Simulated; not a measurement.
# PC2OH2, r2SCAN: a self-consistent calculation at fixed positions

Program: an electronic-structure code (development build), plane waves with its own PAW datasets. The system is an isolated atom, molecule or cluster in a periodic box.

## Input

Lengths are in Å, energies in eV and positions fractional. Keys for the starting density, mixing and convergence are left out.

```yaml
crystal:
  lattice:
    - [12.159683, 0.0, 0.0]
    - [0.0, 12.818296, 0.0]
    - [0.0, 0.0, 11.400737]
  atoms:
    - { symbol: P, position: [0.397295049, 0.635930351, 0.431689609] }
    - { symbol: C, position: [0.485439609, 0.562685848, 0.455793616] }
    - { symbol: C, position: [0.587504837, 0.491535359, 0.480229567], spin: 1.0 }
    - { symbol: O, position: [0.549396614, 0.388050742, 0.454572503] }
    - { symbol: H, position: [0.602704951, 0.499785954, 0.568310391] }
    - { symbol: H, position: [0.513556516, 0.364069649, 0.528208481] }
kpoints:
  mp_grid: { grid: [1, 1, 1], shift: [0.0, 0.0, 0.0] }
magnetization:
  spin_polarized: true
scf:
  occupations: { method: methfessel_paxton, width: 0.1711 }
hamiltonian:
  pseudopotentials: { kind: paw }
  xc: r2scan
basis:
  ecutwfc: 500
```

## Result

- Free energy: -1856.9773 eV per cell, -309.4962 eV per atom (its zero depends on the PAW datasets)
- Energy extrapolated to zero smearing: -1856.9773 eV per cell
- Valence electrons: 21
- k-points at the start of the run: 1
- Spin: collinear
- Total spin moment of the cell: about 1.0 μB

Electrons near each atom are the smooth valence density's integral over a sphere (radii in Å: P 1.39, C 1.06, O 0.95, H 0.66). The spheres may overlap, only waves up to 11 Å⁻¹ are summed, and the values aren't ionic charges. The spin moments are the program's own, from other spheres that don't overlap.

| Atom | Electrons | Spin moment, μB |
|---|---|---|
| P 1 | 5.21 | 0.03 |
| C 2 | 4.25 | -0.04 |
| C 3 | 4.34 | 0.15 |
| O 4 | 5.92 | 0.03 |
| H 5 | 0.97 | 0.00 |
| H 6 | 0.98 | 0.01 |

Long-wave Fourier components of the smooth valence density, as its integral over the cell times exp(-iG·r), in electrons:

| h k l | d, Å | Re | Im |
|---|---|---|---|
| 0 1 0 | 12.818 | -16.6 | 0.31 |
| 1 0 0 | 12.160 | -18.2 | 1.32 |
| 0 0 1 | 11.401 | -19.2 | -4.74 |
| 1 1 0 | 8.822 | 18.0 | -1.51 |
| 1 -1 0 | 8.822 | 11.0 | -2.11 |
| 0 1 1 | 8.519 | 16.0 | 3.53 |
| 0 1 -1 | 8.519 | 14.6 | -3.42 |
| 1 0 1 | 8.317 | 16.0 | 2.60 |
| 1 0 -1 | 8.317 | 17.3 | -5.59 |
| 1 1 1 | 6.977 | -16.5 | -2.85 |
| 1 1 -1 | 6.977 | -16.4 | 5.50 |
| 1 -1 1 | 6.977 | -9.50 | 0.48 |
| 1 -1 -1 | 6.977 | -11.0 | 4.34 |
| 0 2 0 | 6.409 | 7.10 | 0.28 |

This state isn't known to be the ground state.
